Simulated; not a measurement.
# SnPd2Tb, PBE: a self-consistent calculation at fixed positions

Program: an electronic-structure code (development build), plane waves with its own PAW datasets. The cell matches entry 1523488 of the Crystallography Open Database, at 1.019 times its volume per atom.

## Input

Lengths are in Å, energies in eV and positions fractional. Keys for the starting density, mixing and convergence are left out.

```yaml
crystal:
  lattice:
    - [0.0, 3.38886189, 3.38886189]
    - [3.38886189, 0.0, 3.38886189]
    - [3.38886189, 3.38886189, 0.0]
  atoms:
    - { symbol: Sn, position: [0.0, 0.0, 0.0] }
    - { symbol: Pd, position: [0.25, 0.25, 0.25] }
    - { symbol: Pd, position: [0.75, 0.75, 0.75] }
    - { symbol: Tb, position: [0.5, 0.5, 0.5] }
kpoints:
  mp_grid: { grid: [5, 5, 5], shift: [0.0, 0.0, 0.0] }
magnetization:
  spin_polarized: true
scf:
  occupations: { method: fermi_dirac }
hamiltonian:
  pseudopotentials: { kind: paw }
  xc: pbe
basis:
  ecutwfc: 420
```

## Result

- Free energy: -29916.9650 eV per cell, -7479.2412 eV per atom (its zero depends on the PAW datasets)
- Energy extrapolated to zero smearing: -29916.8516 eV per cell
- Valence electrons: 69
- k-points at the start of the run: 10
- Spin: collinear
- Total spin moment of the cell: about 6.0 μB

Electrons near each atom are the smooth valence density's integral over a sphere (radii in Å: Sn 1.40, Pd 1.40, Tb 1.40). The spheres may overlap, only waves up to 11 Å⁻¹ are summed, and the values aren't ionic charges. The spin moments are the program's own, from other spheres that don't overlap.

| Atom | Electrons | Spin moment, μB |
|---|---|---|
| Sn 1 | 12.31 | -0.01 |
| Pd 2 | 17.31 | 0.02 |
| Pd 3 | 17.31 | 0.02 |
| Tb 4 | 16.86 | 5.87 |

Long-wave Fourier components of the smooth valence density, as its integral over the cell times exp(-iG·r), in electrons:

| h k l | d, Å | Re | Im |
|---|---|---|---|
| 0 1 0 | 3.913 | -3.82 | 0.00 |
| 1 0 0 | 3.913 | -3.82 | 0.00 |
| 0 0 1 | 3.913 | -3.82 | 0.00 |
| 1 1 1 | 3.913 | -3.82 | 0.00 |
| 1 1 0 | 3.389 | -3.94 | 0.00 |
| 0 1 1 | 3.389 | -3.94 | 0.00 |
| 1 0 1 | 3.389 | -3.94 | 0.00 |
| 1 2 1 | 2.396 | 34.7 | 0.00 |
| 1 -1 0 | 2.396 | 34.7 | 0.00 |
| 2 1 1 | 2.396 | 34.7 | 0.00 |
| 0 1 -1 | 2.396 | 34.7 | 0.00 |
| 1 0 -1 | 2.396 | 34.7 | 0.00 |
| 1 1 2 | 2.396 | 34.7 | 0.00 |
| 0 2 1 | 2.044 | -2.47 | 0.00 |

This state isn't known to be the ground state. An open f shell has many self-consistent states, and a run often ends in a higher one.
